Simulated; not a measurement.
# Sn4Co2, r2SCAN: a self-consistent calculation at fixed positions

Program: an electronic-structure code (development build), plane waves with its own PAW datasets. The cell is strained, with displaced atoms. It was generated, and needn't be a real material.

## Input

Lengths are in Å, energies in eV and positions fractional. Keys for the starting density, mixing and convergence are left out.

```yaml
crystal:
  lattice:
    - [-3.212499, 3.259629, 2.763816]
    - [3.29693, -3.17865, 2.767843]
    - [3.154899, 3.12105, -2.669363]
  atoms:
    - { symbol: Sn, position: [0.583959, 0.168398, 0.862352] }
    - { symbol: Sn, position: [0.152266, 0.262749, 0.46412] }
    - { symbol: Sn, position: [0.314733, 0.847532, 0.172993] }
    - { symbol: Sn, position: [0.844504, 0.631829, 0.490565] }
    - { symbol: Co, position: [0.261718, 0.240784, 0.013155] }
    - { symbol: Co, position: [0.741332, 0.73045, 0.00273] }
kpoints:
  mp_grid: { grid: [4, 4, 4], shift: [0.0, 0.5, 0.5] }
magnetization:
  spin_polarized: false
scf:
  occupations: { method: fermi_dirac }
  lower_state_search: "off"
hamiltonian:
  pseudopotentials: { kind: paw }
  xc: r2scan
basis:
  ecutwfc: 500
```

## Result

- Free energy: -34415.1754 eV per cell, -5735.8626 eV per atom (its zero depends on the PAW datasets)
- Energy extrapolated to zero smearing: -34415.1245 eV per cell
- Valence electrons: 90
- k-points at the start of the run: 32
- Spin: not polarised

Electrons near each atom are the smooth valence density's integral over a sphere (radii in Å: Sn 1.40, Co 1.39). The spheres may overlap, only waves up to 11 Å⁻¹ are summed, and the values aren't ionic charges.

| Atom | Electrons |
|---|---|
| Sn 1 | 12.54 |
| Sn 2 | 12.37 |
| Sn 3 | 12.35 |
| Sn 4 | 12.29 |
| Co 5 | 17.01 |
| Co 6 | 16.74 |

Long-wave Fourier components of the smooth valence density, as its integral over the cell times exp(-iG·r), in electrons:

| h k l | d, Å | Re | Im |
|---|---|---|---|
| 1 -1 0 | 4.577 | 20.5 | -14.2 |
| 0 0 1 | 4.493 | 20.3 | -5.81 |
| 0 1 0 | 4.263 | 2.27 | -3.34 |
| 1 0 0 | 4.240 | -3.16 | -4.15 |
| 1 0 -1 | 4.134 | -6.35 | 3.39 |
| 0 1 -1 | 4.117 | 1.33 | 1.29 |
| 1 -1 -1 | 3.224 | 6.53 | -2.24 |
| 1 -1 1 | 3.189 | 11.2 | -4.48 |
| 1 1 -1 | 2.764 | 4.11 | 5.18 |
| 1 -2 0 | 2.583 | -16.1 | 6.30 |
| 0 1 1 | 2.581 | 16.5 | -0.28 |
| 2 -1 0 | 2.568 | 19.5 | 2.83 |
| 1 0 1 | 2.567 | -24.7 | -4.10 |
| 2 -1 -1 | 2.553 | -14.9 | 5.34 |

This state isn't known to be the ground state.
